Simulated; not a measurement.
# NiCa2O2, PBE: a self-consistent calculation at fixed positions

Program: an electronic-structure code (development build), plane waves with its own PAW datasets. The cell is a known structure type with other elements put in, at an estimated volume. It was generated, and needn't be a real material.

## Input

Lengths are in Å, energies in eV and positions fractional. Keys for the starting density, mixing and convergence are left out.

```yaml
crystal:
  lattice:
    - [0.0, 3.563424, 0.0]
    - [3.563424, 0.0, 0.0]
    - [1.781712, 1.781712, -6.082518]
  atoms:
    - { symbol: Ni, position: [0.0, 0.0, 0.0] }
    - { symbol: Ca, position: [0.34681, 0.34681, 0.30638] }
    - { symbol: Ca, position: [0.65319, 0.65319, 0.69362] }
    - { symbol: O, position: [0.14331, 0.14331, 0.71338] }
    - { symbol: O, position: [0.85669, 0.85669, 0.28662] }
kpoints:
  mp_grid: { grid: [5, 5, 3], shift: [0.5, 0.5, 0.0] }
magnetization:
  spin_polarized: false
scf:
  occupations: { method: methfessel_paxton, width: 0.0226 }
  lower_state_search: "off"
hamiltonian:
  pseudopotentials: { kind: paw }
  xc: pbe
basis:
  ecutwfc: 420
```

## Result

- Free energy: -10613.2022 eV per cell, -2122.6404 eV per atom (its zero depends on the PAW datasets)
- Energy extrapolated to zero smearing: -10613.2022 eV per cell
- Valence electrons: 50
- k-points at the start of the run: 24
- Spin: not polarised

Electrons near each atom are the smooth valence density's integral over a sphere (radii in Å: Ni 1.38, Ca 1.40, O 0.95). The spheres may overlap, only waves up to 11 Å⁻¹ are summed, and the values aren't ionic charges.

| Atom | Electrons |
|---|---|
| Ni 1 | 18.58 |
| Ca 2 | 8.55 |
| Ca 3 | 8.55 |
| O 4 | 5.70 |
| O 5 | 5.70 |

Long-wave Fourier components of the smooth valence density, as its integral over the cell times exp(-iG·r), in electrons:

| h k l | d, Å | Re | Im |
|---|---|---|---|
| 0 0 1 | 6.082 | 8.40 | 0.00 |
| 0 1 0 | 3.420 | 13.3 | 0.00 |
| 0 1 1 | 3.420 | 13.3 | 0.00 |
| 1 0 0 | 3.420 | 13.3 | 0.00 |
| 1 0 1 | 3.420 | 13.3 | 0.00 |
| 0 0 2 | 3.041 | -3.02 | 0.00 |
| 0 1 2 | 2.677 | 15.2 | 0.00 |
| 0 1 -1 | 2.677 | 15.2 | 0.00 |
| 1 0 2 | 2.677 | 15.2 | 0.00 |
| 1 0 -1 | 2.677 | 15.2 | 0.00 |
| 1 1 1 | 2.520 | 29.8 | 0.00 |
| 1 -1 0 | 2.520 | 29.8 | 0.00 |
| 1 1 0 | 2.328 | 6.89 | 0.00 |
| 1 1 2 | 2.328 | 6.89 | 0.00 |

This state isn't known to be the ground state.
